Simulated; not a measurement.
# Cr6Pt2, r2SCAN: a self-consistent calculation at fixed positions

Program: an electronic-structure code (development build), plane waves with its own PAW datasets. The cell is a crystal's, with a point defect. It was generated, and needn't be a real material.

## Input

Lengths are in Å, energies in eV and positions fractional. Keys for the starting density, mixing and convergence are left out.

```yaml
crystal:
  lattice:
    - [4.592378, 0.004836, -0.000103]
    - [0.004836, 4.621746, 0.000416]
    - [-0.000103, 0.000416, 4.59707]
  atoms:
    - { symbol: Cr, position: [0.274843, 0.038181, 0.503216] }
    - { symbol: Cr, position: [0.465049, 0.730808, 0.981966] }
    - { symbol: Cr, position: [0.76275, 0.957707, 0.521748] }
    - { symbol: Cr, position: [0.514266, 0.214232, 0.010912] }
    - { symbol: Pt, position: [0.004307, 0.48368, 0.76276] }
    - { symbol: Cr, position: [0.035014, 0.456086, 0.237479] }
    - { symbol: Cr, position: [0.05255, 0.050029, 0.037666] }
    - { symbol: Pt, position: [0.537998, 0.472643, 0.413419] }
kpoints:
  mp_grid: { grid: [4, 4, 4], shift: [0.0, 0.5, 0.5] }
magnetization:
  spin_polarized: false
scf:
  occupations: { method: methfessel_paxton, width: 0.0151 }
  lower_state_search: "off"
hamiltonian:
  pseudopotentials: { kind: paw }
  xc: r2scan
basis:
  ecutwfc: 500
```

## Result

- Free energy: -45364.5266 eV per cell, -5670.5658 eV per atom (its zero depends on the PAW datasets)
- Energy extrapolated to zero smearing: -45364.5266 eV per cell
- Valence electrons: 120
- k-points at the start of the run: 32
- Spin: not polarised

Electrons near each atom are the smooth valence density's integral over a sphere (radii in Å: Cr 1.40, Pt 1.40). The spheres may overlap, only waves up to 11 Å⁻¹ are summed, and the values aren't ionic charges.

| Atom | Electrons |
|---|---|
| Cr 1 | 14.08 |
| Cr 2 | 14.01 |
| Cr 3 | 13.83 |
| Cr 4 | 14.37 |
| Pt 5 | 17.56 |
| Cr 6 | 14.67 |
| Cr 7 | 14.41 |
| Pt 8 | 17.77 |

Long-wave Fourier components of the smooth valence density, as the integral over the cell of the density times exp(-iG·r), in electrons:

| h k l | d, Å | Re | Im |
|---|---|---|---|
| 0 1 0 | 4.622 | -4.72 | -10.2 |
| 0 0 1 | 4.597 | 1.17 | -5.16 |
| 1 0 0 | 4.592 | -1.03 | -4.75 |
| 1 1 0 | 3.261 | -5.74 | -7.16 |
| 0 1 1 | 3.260 | -6.16 | 1.23 |
| 0 1 -1 | 3.259 | 4.62 | -4.61 |
| 1 -1 0 | 3.254 | 0.45 | 1.33 |
| 1 0 -1 | 3.249 | 3.84 | -12.2 |
| 1 0 1 | 3.249 | -0.26 | -1.72 |
| 1 1 1 | 2.660 | 2.77 | -12.1 |
| 1 1 -1 | 2.660 | 4.47 | 2.81 |
| 1 -1 -1 | 2.656 | -6.03 | 12.5 |
| 1 -1 1 | 2.656 | -9.22 | -3.62 |
| 0 2 0 | 2.311 | 27.1 | -0.97 |

This state isn't known to be the ground state. Spin polarisation was switched off, and a magnetic state may lie much lower.
